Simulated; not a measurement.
# O6Cl2Co2Sr4, r2SCAN: a self-consistent calculation at fixed positions

Program: an electronic-structure code (development build), plane waves with its own PAW datasets. The cell is a slab in vacuum. It was generated, and needn't be a real material.

## Input

Lengths are in Å, energies in eV and positions fractional. Keys for the starting density, mixing and convergence are left out.

```yaml
crystal:
  lattice:
    - [3.85935, 0.0, 0.0]
    - [-0.277906, -14.297199, 0.0]
    - [0.0, 0.0, 15.705883]
  atoms:
    - { symbol: O, position: [0.256698, 0.225562, 0.186953] }
    - { symbol: O, position: [0.746814, 0.22634, 0.058877] }
    - { symbol: O, position: [0.75598, 0.770243, 0.063105] }
    - { symbol: O, position: [0.271724, 0.76731, 0.183887] }
    - { symbol: Cl, position: [0.248702, 0.417912, 0.056982] }
    - { symbol: Cl, position: [0.752341, 0.577223, 0.182568] }
    - { symbol: Co, position: [0.243663, 0.202795, 0.063444] }
    - { symbol: Co, position: [0.77251, 0.791383, 0.185286] }
    - { symbol: Sr, position: [0.770095, 0.097319, 0.181834] }
    - { symbol: Sr, position: [0.250215, 0.904826, 0.063466] }
    - { symbol: O, position: [0.267256, 0.079043, 0.061872] }
    - { symbol: O, position: [0.779584, 0.924104, 0.187074] }
    - { symbol: Sr, position: [0.76737, 0.342658, 0.189157] }
    - { symbol: Sr, position: [0.25384, 0.659058, 0.062313] }
kpoints:
  mp_grid: { grid: [5, 2, 1], shift: [0.0, 0.5, 0.0] }
magnetization:
  spin_polarized: false
scf:
  occupations: { method: fermi_dirac }
  lower_state_search: "off"
hamiltonian:
  pseudopotentials: { kind: paw }
  xc: r2scan
basis:
  ecutwfc: 500
```

## Result

- Free energy: -30071.4126 eV per cell, -2147.9580 eV per atom (its zero depends on the PAW datasets)
- Energy extrapolated to zero smearing: -30071.3578 eV per cell
- Valence electrons: 124
- k-points at the start of the run: 5
- Spin: not polarised

Electrons near each atom are the smooth valence density's integral over a sphere (radii in Å: O 0.95, Cl 1.28, Co 1.39, Sr 1.40). The spheres may overlap, only waves up to 11 Å⁻¹ are summed, and the values aren't ionic charges.

| Atom | Electrons |
|---|---|
| O 1 | 5.63 |
| O 2 | 5.61 |
| O 3 | 5.64 |
| O 4 | 5.63 |
| Cl 5 | 6.21 |
| Cl 6 | 6.23 |
| Co 7 | 17.12 |
| Co 8 | 16.87 |
| Sr 9 | 8.05 |
| Sr 10 | 8.02 |
| O 11 | 5.65 |
| O 12 | 5.59 |
| Sr 13 | 8.00 |
| Sr 14 | 8.07 |

Long-wave Fourier components of the smooth valence density, as its integral over the cell times exp(-iG·r), in electrons:

| h k l | d, Å | Re | Im |
|---|---|---|---|
| 0 0 1 | 15.706 | 80.4 | -78.9 |
| 0 1 0 | 14.297 | 16.2 | -0.12 |
| 0 1 1 | 10.573 | 16.0 | -15.5 |
| 0 1 -1 | 10.573 | 5.57 | 5.37 |
| 0 0 2 | 7.853 | 1.49 | -82.3 |
| 0 2 0 | 7.149 | -36.9 | -1.68 |
| 0 1 2 | 6.883 | 1.20 | -25.1 |
| 0 1 -2 | 6.883 | -0.21 | -1.63 |
| 0 2 1 | 6.506 | -20.9 | 18.5 |
| 0 2 -1 | 6.506 | -26.8 | -29.3 |
| 0 2 2 | 5.286 | -1.67 | 14.5 |
| 0 2 -2 | 5.286 | 1.79 | -36.1 |
| 0 0 3 | 5.235 | -28.8 | -30.4 |
| 0 1 3 | 4.916 | -15.6 | -18.5 |

This state isn't known to be the ground state.
